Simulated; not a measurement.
# Li2Be2B2P6, r2SCAN: a self-consistent calculation at fixed positions

Program: an electronic-structure code (development build), plane waves with its own PAW datasets. The cell is a known structure type with other elements put in, then strained and with its atoms displaced. It was generated, and needn't be a real material.

## Input

Lengths are in Å, energies in eV and positions fractional. Keys for the starting density, mixing and convergence are left out.

```yaml
crystal:
  lattice:
    - [5.402301, 0.007926, 0.044013]
    - [2.658414, 4.834953, -0.000397]
    - [2.17982, 1.732167, 6.316588]
  atoms:
    - { symbol: Li, position: [0.715494, 0.115488, 0.178771] }
    - { symbol: Li, position: [0.296171, 0.855744, 0.825243] }
    - { symbol: Be, position: [0.368149, 0.752649, 0.326364] }
    - { symbol: Be, position: [0.654826, 0.252225, 0.653042] }
    - { symbol: B, position: [0.072066, 0.412664, 0.258715] }
    - { symbol: B, position: [0.928398, 0.603432, 0.716397] }
    - { symbol: P, position: [0.129324, 0.683085, 0.202699] }
    - { symbol: P, position: [0.899238, 0.290277, 0.804002] }
    - { symbol: P, position: [0.313738, 0.118386, 0.253832] }
    - { symbol: P, position: [0.675468, 0.887378, 0.736427] }
    - { symbol: P, position: [0.247317, 0.592799, 0.670554] }
    - { symbol: P, position: [0.753388, 0.417504, 0.325548] }
kpoints:
  mp_grid: { grid: [4, 4, 3], shift: [0.5, 0.5, 0.0] }
magnetization:
  spin_polarized: false
scf:
  occupations: { method: gaussian, width: 0.1269 }
  lower_state_search: "off"
hamiltonian:
  pseudopotentials: { kind: paw }
  xc: r2scan
basis:
  ecutwfc: 500
```

## Result

- Free energy: -5452.2760 eV per cell, -454.3563 eV per atom (its zero depends on the PAW datasets)
- Energy extrapolated to zero smearing: -5452.2545 eV per cell
- Valence electrons: 46
- k-points at the start of the run: 24
- Spin: not polarised

Electrons near each atom are the smooth valence density's integral over a sphere (radii in Å: Li 1.40, Be 1.31, B 1.15, P 1.39). The spheres may overlap, only waves up to 11 Å⁻¹ are summed, and the values aren't ionic charges.

| Atom | Electrons |
|---|---|
| Li 1 | 3.39 |
| Li 2 | 3.58 |
| Be 3 | 3.09 |
| Be 4 | 2.95 |
| B 5 | 4.60 |
| B 6 | 4.39 |
| P 7 | 5.16 |
| P 8 | 4.94 |
| P 9 | 5.39 |
| P 10 | 5.35 |
| P 11 | 5.09 |
| P 12 | 5.18 |

Long-wave Fourier components of the smooth valence density, as its integral over the cell times exp(-iG·r), in electrons:

| h k l | d, Å | Re | Im |
|---|---|---|---|
| 0 0 1 | 6.306 | -1.63 | -0.28 |
| 0 1 0 | 4.665 | -3.23 | 0.39 |
| 1 0 0 | 4.656 | 3.59 | -0.40 |
| 1 1 1 | 4.497 | 0.07 | 0.11 |
| 0 1 1 | 4.327 | -1.42 | 0.23 |
| 1 1 0 | 4.301 | -0.21 | -0.06 |
| 1 0 1 | 4.109 | -2.06 | -0.39 |
| 1 0 -1 | 3.464 | 3.08 | -0.42 |
| 0 1 -1 | 3.356 | 6.95 | -0.61 |
| 1 1 2 | 3.242 | 11.8 | 0.66 |
| 0 0 2 | 3.153 | -15.5 | -0.65 |
| 1 1 -1 | 3.029 | -0.17 | -0.46 |
| 0 1 2 | 3.000 | 1.83 | -0.11 |
| 1 0 2 | 2.856 | -1.71 | 0.06 |

This state isn't known to be the ground state.
